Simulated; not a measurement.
# YB6, PBE: a self-consistent calculation at fixed positions

Program: an electronic-structure code (development build), plane waves with its own PAW datasets. The cell is a known structure type with other elements put in, at an estimated volume, with no exact symmetry. It was generated, and needn't be a real material.

## Input

Lengths are in Å, energies in eV and positions fractional. Keys for the starting density, mixing and convergence are left out.

```yaml
crystal:
  lattice:
    - [4.08563481, 0.04709561, 0.02569355]
    - [0.04709561, 4.12850336, 0.01968668]
    - [0.02569355, 0.01968668, 4.09088365]
  atoms:
    - { symbol: "Y", position: [0.006284, 0.001405, 0.99901] }
    - { symbol: B, position: [0.204887, 0.496156, 0.501995] }
    - { symbol: B, position: [0.49158, 0.213278, 0.497388] }
    - { symbol: B, position: [0.789958, 0.499095, 0.511788] }
    - { symbol: B, position: [0.50586, 0.797031, 0.496565] }
    - { symbol: B, position: [0.501493, 0.502747, 0.203244] }
    - { symbol: B, position: [0.497006, 0.492299, 0.788645] }
kpoints:
  mp_grid: { grid: [5, 4, 5], shift: [0.5, 0.5, 0.0] }
magnetization:
  spin_polarized: false
scf:
  occupations: { method: fermi_dirac, width: 0.0127 }
  lower_state_search: "off"
hamiltonian:
  pseudopotentials: { kind: paw }
  xc: pbe
basis:
  ecutwfc: 420
```

## Result

- Free energy: -4786.5928 eV per cell, -683.7990 eV per atom (its zero depends on the PAW datasets)
- Energy extrapolated to zero smearing: -4786.5927 eV per cell
- Valence electrons: 29
- k-points at the start of the run: 50
- Spin: not polarised

Electrons near each atom are the smooth valence density's integral over a sphere (radii in Å: Y 1.40, B 1.15). The spheres may overlap, only waves up to 11 Å⁻¹ are summed, and the values aren't ionic charges.

| Atom | Electrons |
|---|---|
| Y 1 | 8.72 |
| B 2 | 3.75 |
| B 3 | 3.80 |
| B 4 | 3.77 |
| B 5 | 3.64 |
| B 6 | 3.69 |
| B 7 | 3.82 |

Long-wave Fourier components of the smooth valence density, as its integral over the cell times exp(-iG·r), in electrons:

| h k l | d, Å | Re | Im |
|---|---|---|---|
| 0 1 0 | 4.128 | -0.12 | -0.23 |
| 0 0 1 | 4.090 | -0.10 | 0.18 |
| 1 0 0 | 4.085 | -0.09 | -0.32 |
| 1 1 0 | 2.937 | 6.23 | -0.19 |
| 0 1 1 | 2.919 | 6.41 | -0.12 |
| 1 0 1 | 2.908 | 6.21 | -0.10 |
| 0 1 -1 | 2.892 | 6.13 | 0.16 |
| 1 0 -1 | 2.873 | 6.19 | -0.28 |
| 1 -1 0 | 2.871 | 6.31 | -0.23 |
| 1 1 1 | 2.404 | 5.52 | -0.15 |
| 1 1 -1 | 2.368 | 5.42 | -0.23 |
| 1 -1 1 | 2.352 | 5.19 | -0.05 |
| 1 -1 -1 | 2.347 | 4.96 | -0.12 |
| 0 2 0 | 2.064 | 4.47 | 0.11 |

This state isn't known to be the ground state.
